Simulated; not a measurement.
# Nd2Si2Ru2, PBE: a self-consistent calculation at fixed positions

Program: an electronic-structure code (development build), plane waves with its own PAW datasets. The cell is a known structure type with other elements put in, then strained and with its atoms displaced. It was generated, and needn't be a real material.

## Input

Lengths are in Å, energies in eV and positions fractional. Keys for the starting density, mixing and convergence are left out.

```yaml
crystal:
  lattice:
    - [4.212973, -0.006863, 0.004284]
    - [-0.006863, 4.1805, 0.004036]
    - [0.006947, 0.006546, 6.824685]
  atoms:
    - { symbol: Nd, position: [0.255445, 0.247705, 0.653671] }
    - { symbol: Nd, position: [0.707165, 0.740687, 0.317575] }
    - { symbol: Si, position: [0.262533, 0.212405, 0.181706] }
    - { symbol: Si, position: [0.763922, 0.757704, 0.824659] }
    - { symbol: Ru, position: [0.71439, 0.230721, 0.975691] }
    - { symbol: Ru, position: [0.281867, 0.780432, 0.996584] }
kpoints:
  mp_grid: { grid: [4, 4, 3], shift: [0.0, 0.0, 0.0] }
magnetization:
  spin_polarized: true
scf:
  occupations: { method: fermi_dirac }
hamiltonian:
  pseudopotentials: { kind: paw }
  xc: pbe
basis:
  ecutwfc: 420
```

## Result

- Free energy: -27694.2728 eV per cell, -4615.7121 eV per atom (its zero depends on the PAW datasets)
- Energy extrapolated to zero smearing: -27694.0985 eV per cell
- Valence electrons: 68
- k-points at the start of the run: 26
- Spin: collinear
- Total spin moment of the cell: about 7.4 μB

Electrons near each atom are the smooth valence density's integral over a sphere (radii in Å: Nd 1.40, Si 1.40, Ru 1.40). The spheres may overlap, only waves up to 11 Å⁻¹ are summed, and the values aren't ionic charges. The spin moments are the program's own, from other spheres that don't overlap.

| Atom | Electrons | Spin moment, μB |
|---|---|---|
| Nd 1 | 11.62 | 3.35 |
| Nd 2 | 11.65 | 3.30 |
| Si 3 | 3.86 | -0.01 |
| Si 4 | 3.97 | -0.01 |
| Ru 5 | 15.52 | -0.05 |
| Ru 6 | 15.56 | -0.05 |

Long-wave Fourier components of the smooth valence density, as its integral over the cell times exp(-iG·r), in electrons:

| h k l | d, Å | Re | Im |
|---|---|---|---|
| 0 0 1 | 6.825 | 19.9 | 1.40 |
| 1 0 0 | 4.213 | -7.97 | -0.40 |
| 0 1 0 | 4.181 | 4.07 | -0.10 |
| 1 0 1 | 3.588 | 5.52 | 2.84 |
| 1 0 -1 | 3.582 | -12.8 | -0.31 |
| 0 1 1 | 3.568 | 16.1 | 1.84 |
| 0 1 -1 | 3.562 | -8.54 | 0.86 |
| 0 0 2 | 3.412 | 11.2 | 2.37 |
| 1 -1 0 | 2.972 | -4.22 | -0.28 |
| 1 1 0 | 2.963 | 3.08 | -2.39 |
| 1 -1 1 | 2.725 | -21.2 | -3.15 |
| 1 -1 -1 | 2.725 | -23.7 | 0.62 |
| 1 1 1 | 2.720 | 18.8 | 1.92 |
| 1 1 -1 | 2.715 | 23.5 | -1.42 |

This state isn't known to be the ground state. An open f shell has many self-consistent states, and a run often ends in a higher one.
